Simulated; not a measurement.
# Mg2Re4Ga8, a composed functional: a self-consistent calculation at fixed positions

Program: an electronic-structure code (development build), plane waves with its own PAW datasets. The cell is a known structure type with other elements put in, at an estimated volume. It was generated, and needn't be a real material.

## Input

Lengths are in Å, energies in eV and positions fractional. Keys for the starting density, mixing and convergence are left out.

```yaml
crystal:
  lattice:
    - [0.0, 4.853648, 4.853648]
    - [4.853648, 0.0, 4.853648]
    - [4.853648, 4.853648, 0.0]
  atoms:
    - { symbol: Mg, position: [0.0, 0.0, 0.0] }
    - { symbol: Mg, position: [0.25, 0.25, 0.25] }
    - { symbol: Re, position: [0.625, 0.625, 0.625] }
    - { symbol: Re, position: [0.125, 0.625, 0.625] }
    - { symbol: Re, position: [0.625, 0.625, 0.125] }
    - { symbol: Re, position: [0.625, 0.125, 0.625] }
    - { symbol: Ga, position: [0.384, 0.384, 0.384] }
    - { symbol: Ga, position: [0.402, 0.866, 0.866] }
    - { symbol: Ga, position: [0.384, 0.384, 0.848] }
    - { symbol: Ga, position: [0.866, 0.402, 0.866] }
    - { symbol: Ga, position: [0.848, 0.384, 0.384] }
    - { symbol: Ga, position: [0.866, 0.866, 0.866] }
    - { symbol: Ga, position: [0.384, 0.848, 0.384] }
    - { symbol: Ga, position: [0.866, 0.866, 0.402] }
kpoints:
  mp_grid: { grid: [3, 3, 3], shift: [0.0, 0.0, 0.0] }
magnetization:
  spin_polarized: false
scf:
  occupations: { method: cold, width: 0.2905 }
  lower_state_search: "off"
hamiltonian:
  pseudopotentials: { kind: paw }
  xc:
    exchange: { pbe: { weight: 1.0, kappa: 0.599, mu: 0.1585 } }
    correlation: pbe
basis:
  ecutwfc: 420
```

## Result

- Free energy: -76918.2729 eV per cell, -5494.1624 eV per atom (its zero depends on the PAW datasets)
- Energy extrapolated to zero smearing: -76918.2491 eV per cell
- Valence electrons: 184
- k-points at the start of the run: 4
- Spin: not polarised

Electrons near each atom are the smooth valence density's integral over a sphere (radii in Å: Mg 1.40, Re 1.40, Ga 1.40). The spheres may overlap, only waves up to 11 Å⁻¹ are summed, and the values aren't ionic charges.

| Atom | Electrons |
|---|---|
| Mg 1 | 9.59 |
| Mg 2 | 9.59 |
| Re 3 | 14.19 |
| Re 4 | 14.19 |
| Re 5 | 14.19 |
| Re 6 | 14.19 |
| Ga 7 | 12.79 |
| Ga 8 | 12.79 |
| Ga 9 | 12.79 |
| Ga 10 | 12.79 |
| Ga 11 | 12.79 |
| Ga 12 | 12.79 |
| Ga 13 | 12.79 |
| Ga 14 | 12.79 |

Long-wave Fourier components of the smooth valence density, as its integral over the cell times exp(-iG·r), in electrons:

| h k l | d, Å | Re | Im |
|---|---|---|---|
| 0 0 1 | 5.604 | -14.4 | 14.4 |
| 0 1 0 | 5.604 | -14.4 | 14.4 |
| 1 0 0 | 5.604 | -14.4 | 14.4 |
| 1 1 1 | 5.604 | -14.4 | -14.4 |
| 0 1 -1 | 3.432 | 15.9 | 0.00 |
| 1 0 -1 | 3.432 | 15.9 | 0.00 |
| 1 1 2 | 3.432 | 15.9 | 0.00 |
| 1 2 1 | 3.432 | 15.9 | 0.00 |
| 1 -1 0 | 3.432 | 15.9 | 0.00 |
| 2 1 1 | 3.432 | 15.9 | 0.00 |
| 0 1 2 | 2.927 | 17.0 | 17.0 |
| 0 2 1 | 2.927 | 17.0 | 17.0 |
| 1 0 2 | 2.927 | 17.0 | 17.0 |
| 1 2 2 | 2.927 | 17.0 | -17.0 |

This state isn't known to be the ground state.
